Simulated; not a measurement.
# La3Mg3Au3, a composed functional: a self-consistent calculation at fixed positions

Program: an electronic-structure code (development build), plane waves with its own PAW datasets. The cell is strained, with displaced atoms. It was generated, and needn't be a real material.

## Input

Lengths are in Å, energies in eV and positions fractional. Keys for the starting density, mixing and convergence are left out.

```yaml
crystal:
  lattice:
    - [7.860038, 0.001336, -0.00317]
    - [-3.928862, 6.808587, 0.003896]
    - [-0.00173, 0.001456, 4.289469]
  atoms:
    - { symbol: La, position: [0.580778, 0.999993, 0.013149] }
    - { symbol: La, position: [0.404698, 0.432255, 0.012661] }
    - { symbol: La, position: [0.028628, 0.586037, 0.00328] }
    - { symbol: Mg, position: [0.233033, 0.017001, 0.457319] }
    - { symbol: Mg, position: [0.787576, 0.780264, 0.493575] }
    - { symbol: Mg, position: [0.008502, 0.238277, 0.512387] }
    - { symbol: Au, position: [0.331107, 0.675836, 0.504991] }
    - { symbol: Au, position: [0.651477, 0.322035, 0.488519] }
    - { symbol: Au, position: [0.995507, 0.003734, 0.003263] }
kpoints:
  mp_grid: { grid: [3, 3, 4], shift: [0.0, 0.0, 0.0] }
magnetization:
  spin_polarized: false
scf:
  occupations: { method: fermi_dirac }
  lower_state_search: "off"
hamiltonian:
  pseudopotentials: { kind: paw }
  xc: { exchange: rpw86, correlation: vwn5 }
basis:
  ecutwfc: 420
```

## Result

- Free energy: -64930.2148 eV per cell, -7214.4683 eV per atom (its zero depends on the PAW datasets)
- Energy extrapolated to zero smearing: -64930.0974 eV per cell
- Valence electrons: 120
- k-points at the start of the run: 19
- Spin: not polarised

Electrons near each atom are the smooth valence density's integral over a sphere (radii in Å: La 1.40, Mg 1.40, Au 1.40). The spheres may overlap, only waves up to 11 Å⁻¹ are summed, and the values aren't ionic charges.

| Atom | Electrons |
|---|---|
| La 1 | 8.24 |
| La 2 | 8.24 |
| La 3 | 8.25 |
| Mg 4 | 9.04 |
| Mg 5 | 9.00 |
| Mg 6 | 9.04 |
| Au 7 | 18.01 |
| Au 8 | 17.90 |
| Au 9 | 17.98 |

Long-wave Fourier components of the smooth valence density, as its integral over the cell times exp(-iG·r), in electrons:

| h k l | d, Å | Re | Im |
|---|---|---|---|
| 0 1 0 | 6.809 | 6.75 | -0.74 |
| 1 0 0 | 6.809 | 4.83 | -3.48 |
| 1 -1 0 | 6.807 | 4.34 | 2.42 |
| 0 0 1 | 4.290 | -20.0 | -3.97 |
| 1 1 0 | 3.932 | 29.0 | 0.85 |
| 1 -2 0 | 3.930 | 31.3 | -2.76 |
| 2 -1 0 | 3.930 | 31.8 | 6.99 |
| 1 -1 -1 | 3.631 | 16.7 | 3.63 |
| 0 1 1 | 3.631 | 11.5 | -0.85 |
| 1 0 -1 | 3.630 | 14.7 | -0.86 |
| 1 0 1 | 3.629 | 13.5 | 1.18 |
| 0 1 -1 | 3.628 | 12.9 | 3.26 |
| 1 -1 1 | 3.627 | 9.51 | 2.33 |
| 0 2 0 | 3.405 | 0.46 | -1.34 |

This state isn't known to be the ground state.
